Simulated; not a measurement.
# Ni10Yb2, PBE: a self-consistent calculation at fixed positions

Program: an electronic-structure code (development build), plane waves with its own PAW datasets. The cell is a slab in vacuum. It was generated, and needn't be a real material.

## Input

Lengths are in Å, energies in eV and positions fractional. Keys for the starting density, mixing and convergence are left out.

```yaml
crystal:
  lattice:
    - [3.995107, 0.0, 0.0]
    - [-0.043652, 4.819589, 0.0]
    - [0.0, 0.0, 19.336305]
  atoms:
    - { symbol: Ni, position: [0.503093, 0.463378, 0.041051] }
    - { symbol: Ni, position: [0.46312, 0.995162, 0.262675] }
    - { symbol: Ni, position: [0.468092, 0.175495, 0.142744] }
    - { symbol: Ni, position: [0.505505, 0.69705, 0.376919] }
    - { symbol: Ni, position: [0.531857, 0.612419, 0.139438] }
    - { symbol: Ni, position: [0.510411, 0.140977, 0.358832] }
    - { symbol: Ni, position: [0.117352, 0.910558, 0.179079] }
    - { symbol: Ni, position: [0.025404, 0.457724, 0.387805] }
    - { symbol: Ni, position: [0.917586, 0.39114, 0.115902] }
    - { symbol: Ni, position: [0.061273, 0.929771, 0.334341] }
    - { symbol: Yb, position: [0.01953, 0.951304, 0.02696] }
    - { symbol: Yb, position: [0.00895, 0.447484, 0.250546] }
kpoints:
  mp_grid: { grid: [5, 4, 1], shift: [0.5, 0.5, 0.0] }
magnetization:
  spin_polarized: false
scf:
  occupations: { method: fermi_dirac }
  lower_state_search: "off"
hamiltonian:
  pseudopotentials: { kind: paw }
  xc: pbe
basis:
  ecutwfc: 420
```

## Result

- Free energy: -85979.9227 eV per cell, -7164.9936 eV per atom (its zero depends on the PAW datasets)
- Energy extrapolated to zero smearing: -85979.4431 eV per cell
- Valence electrons: 228
- k-points at the start of the run: 10
- Spin: not polarised

Electrons near each atom are the smooth valence density's integral over a sphere (radii in Å: Ni 1.38, Yb 1.40). The spheres may overlap, only waves up to 11 Å⁻¹ are summed, and the values aren't ionic charges.

| Atom | Electrons |
|---|---|
| Ni 1 | 17.83 |
| Ni 2 | 18.28 |
| Ni 3 | 18.43 |
| Ni 4 | 17.81 |
| Ni 5 | 18.62 |
| Ni 6 | 18.26 |
| Ni 7 | 18.10 |
| Ni 8 | 17.57 |
| Ni 9 | 18.46 |
| Ni 10 | 18.09 |
| Yb 11 | 21.98 |
| Yb 12 | 22.14 |

Long-wave Fourier components of the smooth valence density, as its integral over the cell times exp(-iG·r), in electrons:

| h k l | d, Å | Re | Im |
|---|---|---|---|
| 0 0 1 | 19.336 | 36.0 | -159 |
| 0 0 2 | 9.668 | -28.2 | -11.5 |
| 0 0 3 | 6.445 | 31.1 | -44.6 |
| 0 0 4 | 4.834 | -43.2 | -21.5 |
| 0 1 0 | 4.820 | 0.53 | -3.77 |
| 0 1 1 | 4.676 | -6.44 | -10.1 |
| 0 1 -1 | 4.676 | 1.57 | -3.89 |
| 0 1 2 | 4.313 | -24.6 | 14.2 |
| 0 1 -2 | 4.313 | -1.69 | -10.1 |
| 1 0 0 | 3.995 | 0.97 | -15.9 |
| 1 0 1 | 3.912 | -11.9 | 4.49 |
| 1 0 -1 | 3.912 | 17.0 | 2.11 |
| 0 0 5 | 3.867 | 22.8 | 27.6 |
| 0 1 3 | 3.860 | 14.7 | 32.5 |

This state isn't known to be the ground state.
